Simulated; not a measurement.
# S4Re3, a composed functional: a self-consistent calculation at fixed positions

Program: an electronic-structure code (development build), plane waves with its own PAW datasets. The cell is a known structure type with other elements put in, at an estimated volume. It was generated, and needn't be a real material.

## Input

Lengths are in Å, energies in eV and positions fractional. Keys for the starting density, mixing and convergence are left out.

```yaml
crystal:
  lattice:
    - [0.0, 3.34269428, 0.0]
    - [6.34302063, -1.67134664, 0.0]
    - [2.73158876, 0.0, -5.36105161]
  atoms:
    - { symbol: S, position: [0.107, 0.214, 0.555] }
    - { symbol: S, position: [0.893, 0.786, 0.445] }
    - { symbol: Re, position: [0.0, 0.0, 0.0] }
    - { symbol: S, position: [0.637, 0.274, 0.031] }
    - { symbol: S, position: [0.363, 0.726, 0.969] }
    - { symbol: Re, position: [0.253, 0.506, 0.7] }
    - { symbol: Re, position: [0.747, 0.494, 0.3] }
kpoints:
  mp_grid: { grid: [6, 3, 4], shift: [0.5, 0.0, 0.5] }
magnetization:
  spin_polarized: false
scf:
  occupations: { method: fermi_dirac }
  lower_state_search: "off"
hamiltonian:
  pseudopotentials: { kind: paw }
  xc: { exchange: r2scan, correlation: pbe }
basis:
  ecutwfc: 500
```

## Result

- Free energy: -36261.1333 eV per cell, -5180.1619 eV per atom (its zero depends on the PAW datasets)
- Energy extrapolated to zero smearing: -36261.0529 eV per cell
- Valence electrons: 69
- k-points at the start of the run: 36
- Spin: not polarised

Electrons near each atom are the smooth valence density's integral over a sphere (radii in Å: S 1.32, Re 1.40). The spheres may overlap, only waves up to 11 Å⁻¹ are summed, and the values aren't ionic charges.

| Atom | Electrons |
|---|---|
| S 1 | 5.71 |
| S 2 | 5.71 |
| Re 3 | 13.83 |
| S 4 | 5.64 |
| S 5 | 5.64 |
| Re 6 | 13.78 |
| Re 7 | 13.78 |

Long-wave Fourier components of the smooth valence density, as its integral over the cell times exp(-iG·r), in electrons:

| h k l | d, Å | Re | Im |
|---|---|---|---|
| 0 1 0 | 5.652 | -11.7 | 0.00 |
| 0 0 1 | 5.361 | 4.98 | 0.00 |
| 0 1 1 | 5.261 | 16.7 | 0.00 |
| 0 1 -1 | 3.226 | 12.1 | 0.00 |
| 1 0 0 | 3.205 | 9.24 | 0.00 |
| 1 -1 0 | 3.205 | 9.23 | 0.00 |
| 0 2 1 | 3.161 | 5.18 | 0.00 |
| 0 1 2 | 3.008 | 16.8 | 0.00 |
| 1 0 1 | 2.922 | 18.3 | 0.00 |
| 1 -1 -1 | 2.922 | 18.3 | 0.00 |
| 0 2 0 | 2.826 | 14.5 | 0.00 |
| 0 0 2 | 2.680 | 2.63 | 0.00 |
| 0 2 2 | 2.630 | -11.8 | 0.00 |
| 1 0 -1 | 2.607 | -12.9 | 0.00 |

This state isn't known to be the ground state.
